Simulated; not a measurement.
# LaCs2F6Ga, HSE06: a self-consistent calculation at fixed positions

Program: an electronic-structure code (development build), plane waves with its own PAW datasets. The cell is a known structure type with other elements put in, at an estimated volume. It was generated, and needn't be a real material.

## Input

Lengths are in Å, energies in eV and positions fractional. Keys for the starting density, mixing and convergence are left out.

```yaml
crystal:
  lattice:
    - [3.204266, 5.549949, 0.0]
    - [-3.204266, 5.549949, 0.0]
    - [0.0, 0.0, 5.215842]
  atoms:
    - { symbol: La, position: [0.0, 0.0, 0.5] }
    - { symbol: Cs, position: [0.3333, 0.3333, 0.2699] }
    - { symbol: Cs, position: [0.6666, 0.6667, 0.7301] }
    - { symbol: F, position: [0.1388, 0.1392, 0.7618] }
    - { symbol: F, position: [0.722, 0.1388, 0.7618] }
    - { symbol: F, position: [0.1392, 0.722, 0.7618] }
    - { symbol: F, position: [0.278, 0.8608, 0.2382] }
    - { symbol: F, position: [0.8608, 0.8612, 0.2382] }
    - { symbol: F, position: [0.8612, 0.278, 0.2382] }
    - { symbol: Ga, position: [0.0, 0.0, 0.0] }
kpoints:
  mp_grid: { grid: [2, 2, 2], shift: [0, 0, 0] }
magnetization:
  spin_polarized: false
scf:
  occupations: { method: gaussian, width: 0.1139 }
hamiltonian:
  pseudopotentials: { kind: paw }
  xc: hse06
basis:
  ecutwfc: 420
```

## Result

The hybrid ran on the mesh above. Its free energy and density were then corrected to a 3×3×4 mesh, by adding the change that a PBE run showed between the two meshes.

- Free energy: -26241.2409 eV per cell, -2624.1241 eV per atom (its zero depends on the PAW datasets)
- Valence electrons: 84
- k-points at the start of the run: 6
- Spin: not polarised

Electrons near each atom are the smooth valence density's integral over a sphere (radii in Å: La 1.40, Cs 1.40, F 0.96, Ga 1.40). The spheres may overlap, only waves up to 11 Å⁻¹ are summed, and the values aren't ionic charges.

| Atom | Electrons |
|---|---|
| La 1 | 9.26 |
| Cs 2 | 6.70 |
| Cs 3 | 6.70 |
| F 4 | 6.85 |
| F 5 | 6.85 |
| F 6 | 6.85 |
| F 7 | 6.85 |
| F 8 | 6.85 |
| F 9 | 6.85 |
| Ga 10 | 13.18 |

Long-wave Fourier components of the smooth valence density, as its integral over the cell times exp(-iG·r), in electrons:

| h k l | d, Å | Re | Im |
|---|---|---|---|
| 0 1 0 | 5.550 | 27.7 | 0.00 |
| 1 1 0 | 5.550 | 27.7 | 0.00 |
| 1 0 0 | 5.550 | 27.7 | 0.00 |
| 0 0 1 | 5.216 | 5.16 | 0.00 |
| 0 1 1 | 3.801 | 5.16 | 0.00 |
| 0 1 -1 | 3.801 | 6.78 | 0.00 |
| 1 1 1 | 3.801 | 6.78 | 0.00 |
| 1 1 -1 | 3.801 | 5.16 | 0.00 |
| 1 0 1 | 3.801 | 5.16 | 0.00 |
| 1 0 -1 | 3.801 | 6.78 | 0.00 |
| 1 2 0 | 3.204 | 12.4 | 0.06 |
| 1 -1 0 | 3.204 | 12.4 | 0.06 |
| 2 1 0 | 3.204 | 12.4 | -0.05 |
| 0 2 0 | 2.775 | -3.78 | 0.00 |

This state isn't known to be the ground state.
